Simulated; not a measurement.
# Ni2Y6S4, r2SCAN: a self-consistent calculation at fixed positions

Program: an electronic-structure code (development build), plane waves with its own PAW datasets. The cell is a known structure type with other elements put in, at an estimated volume. It was generated, and needn't be a real material.

## Input

Lengths are in Å, energies in eV and positions fractional. Keys for the starting density, mixing and convergence are left out.

```yaml
crystal:
  lattice:
    - [0.0, 0.0, 6.998885]
    - [6.475187, 0.0, 0.0]
    - [3.237593, 6.384351, -3.499443]
  atoms:
    - { symbol: Ni, position: [0.0, 0.0, 0.0] }
    - { symbol: Ni, position: [0.5, 0.0, 0.0] }
    - { symbol: "Y", position: [0.25, 0.5, 0.0] }
    - { symbol: "Y", position: [0.75, 0.5, 0.0] }
    - { symbol: S, position: [0.1303, 0.138, 0.2606] }
    - { symbol: S, position: [0.8697, 0.862, 0.7394] }
    - { symbol: S, position: [0.3697, 0.3986, 0.7394] }
    - { symbol: S, position: [0.6303, 0.6014, 0.2606] }
    - { symbol: "Y", position: [0.4797, 0.7703, 0.4594] }
    - { symbol: "Y", position: [0.0203, 0.2297, 0.5406] }
    - { symbol: "Y", position: [0.5203, 0.2297, 0.5406] }
    - { symbol: "Y", position: [0.9797, 0.7703, 0.4594] }
kpoints:
  mp_grid: { grid: [3, 3, 3], shift: [0.0, 0.0, 0.0] }
magnetization:
  spin_polarized: false
scf:
  occupations: { method: fermi_dirac }
  lower_state_search: "off"
hamiltonian:
  pseudopotentials: { kind: paw }
  xc: r2scan
basis:
  ecutwfc: 500
```

## Result

- Free energy: -38483.3101 eV per cell, -3206.9425 eV per atom (its zero depends on the PAW datasets)
- Energy extrapolated to zero smearing: -38483.1149 eV per cell
- Valence electrons: 126
- k-points at the start of the run: 8
- Spin: not polarised

Electrons near each atom are the smooth valence density's integral over a sphere (radii in Å: Ni 1.38, Y 1.40, S 1.32). The spheres may overlap, only waves up to 11 Å⁻¹ are summed, and the values aren't ionic charges.

| Atom | Electrons |
|---|---|
| Ni 1 | 17.27 |
| Ni 2 | 17.27 |
| Y 3 | 8.86 |
| Y 4 | 8.86 |
| S 5 | 5.47 |
| S 6 | 5.47 |
| S 7 | 5.47 |
| S 8 | 5.47 |
| Y 9 | 8.92 |
| Y 10 | 8.92 |
| Y 11 | 8.92 |
| Y 12 | 8.92 |

Long-wave Fourier components of the smooth valence density, as its integral over the cell times exp(-iG·r), in electrons:

| h k l | d, Å | Re | Im |
|---|---|---|---|
| 0 0 1 | 6.384 | 15.5 | 0.00 |
| 0 1 0 | 5.775 | 19.0 | 0.00 |
| 0 1 1 | 5.775 | 19.0 | 0.00 |
| 1 1 -1 | 3.812 | 14.0 | 0.00 |
| 1 1 1 | 3.812 | -14.0 | 0.00 |
| 1 -1 0 | 3.812 | 14.0 | 0.00 |
| 1 -1 -2 | 3.812 | -14.0 | 0.00 |
| 0 1 2 | 3.557 | 8.89 | 0.00 |
| 0 1 -1 | 3.557 | 8.89 | 0.00 |
| 2 0 -1 | 3.499 | 5.69 | 0.00 |
| 0 2 1 | 3.238 | 50.5 | 0.00 |
| 0 0 2 | 3.192 | 47.0 | 0.00 |
| 2 0 0 | 3.069 | 36.8 | 0.00 |
| 2 0 -2 | 3.069 | 36.8 | 0.00 |

This state isn't known to be the ground state.
